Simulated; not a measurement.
# Cl6Hf2Cs2, PBE: a self-consistent calculation at fixed positions

Program: an electronic-structure code (development build), plane waves with its own PAW datasets. The cell is a known structure type with other elements put in, then strained and with its atoms displaced. It was generated, and needn't be a real material.

## Input

Lengths are in Å, energies in eV and positions fractional. Keys for the starting density, mixing and convergence are left out.

```yaml
crystal:
  lattice:
    - [7.201073, 0.003058, 0.009163]
    - [-3.597889, 6.209182, -0.014061]
    - [0.007536, -0.009003, 5.88829]
  atoms:
    - { symbol: Cl, position: [0.195458, 0.857259, 0.227166] }
    - { symbol: Cl, position: [0.361309, 0.14897, 0.762373] }
    - { symbol: Cl, position: [0.187569, 0.343438, 0.253748] }
    - { symbol: Cl, position: [0.805276, 0.169195, 0.716129] }
    - { symbol: Cl, position: [0.673083, 0.854671, 0.20154] }
    - { symbol: Cl, position: [0.864351, 0.657676, 0.780795] }
    - { symbol: Hf, position: [0.007078, 0.996846, 0.036312] }
    - { symbol: Hf, position: [0.992677, 0.977089, 0.545576] }
    - { symbol: Cs, position: [0.32132, 0.70852, 0.768916] }
    - { symbol: Cs, position: [0.62687, 0.337514, 0.259669] }
kpoints:
  mp_grid: { grid: [3, 3, 3], shift: [0.5, 0.0, 0.5] }
magnetization:
  spin_polarized: false
scf:
  occupations: { method: fermi_dirac, width: 0.029 }
  lower_state_search: "off"
hamiltonian:
  pseudopotentials: { kind: paw }
  xc: pbe
basis:
  ecutwfc: 420
```

## Result

- Free energy: -49274.3643 eV per cell, -4927.4364 eV per atom (its zero depends on the PAW datasets)
- Energy extrapolated to zero smearing: -49274.3496 eV per cell
- Valence electrons: 112
- k-points at the start of the run: 14
- Spin: not polarised

Electrons near each atom are the smooth valence density's integral over a sphere (radii in Å: Cl 1.28, Hf 1.40, Cs 1.40). The spheres may overlap, only waves up to 11 Å⁻¹ are summed, and the values aren't ionic charges.

| Atom | Electrons |
|---|---|
| Cl 1 | 6.37 |
| Cl 2 | 6.29 |
| Cl 3 | 6.27 |
| Cl 4 | 6.25 |
| Cl 5 | 6.36 |
| Cl 6 | 6.35 |
| Hf 7 | 24.34 |
| Hf 8 | 24.10 |
| Cs 9 | 6.73 |
| Cs 10 | 6.72 |

Long-wave Fourier components of the smooth valence density, as its integral over the cell times exp(-iG·r), in electrons:

| h k l | d, Å | Re | Im |
|---|---|---|---|
| 1 0 0 | 6.232 | 42.5 | -1.52 |
| 1 -1 0 | 6.228 | 41.4 | -7.63 |
| 0 1 0 | 6.211 | 48.3 | 3.88 |
| 0 0 1 | 5.888 | 3.56 | 1.42 |
| 1 -1 1 | 4.287 | 3.53 | -4.46 |
| 1 0 1 | 4.282 | -2.15 | 0.48 |
| 0 1 -1 | 4.280 | 3.29 | -0.21 |
| 1 0 -1 | 4.279 | 1.71 | -5.27 |
| 1 -1 -1 | 4.271 | -0.98 | 4.20 |
| 0 1 1 | 4.267 | -0.94 | 3.63 |
| 2 -1 0 | 3.600 | 37.6 | -1.11 |
| 1 1 0 | 3.591 | 37.5 | 5.16 |
| 1 -2 0 | 3.588 | 36.4 | -3.58 |
| 2 0 0 | 3.116 | 22.1 | 1.07 |

This state isn't known to be the ground state.
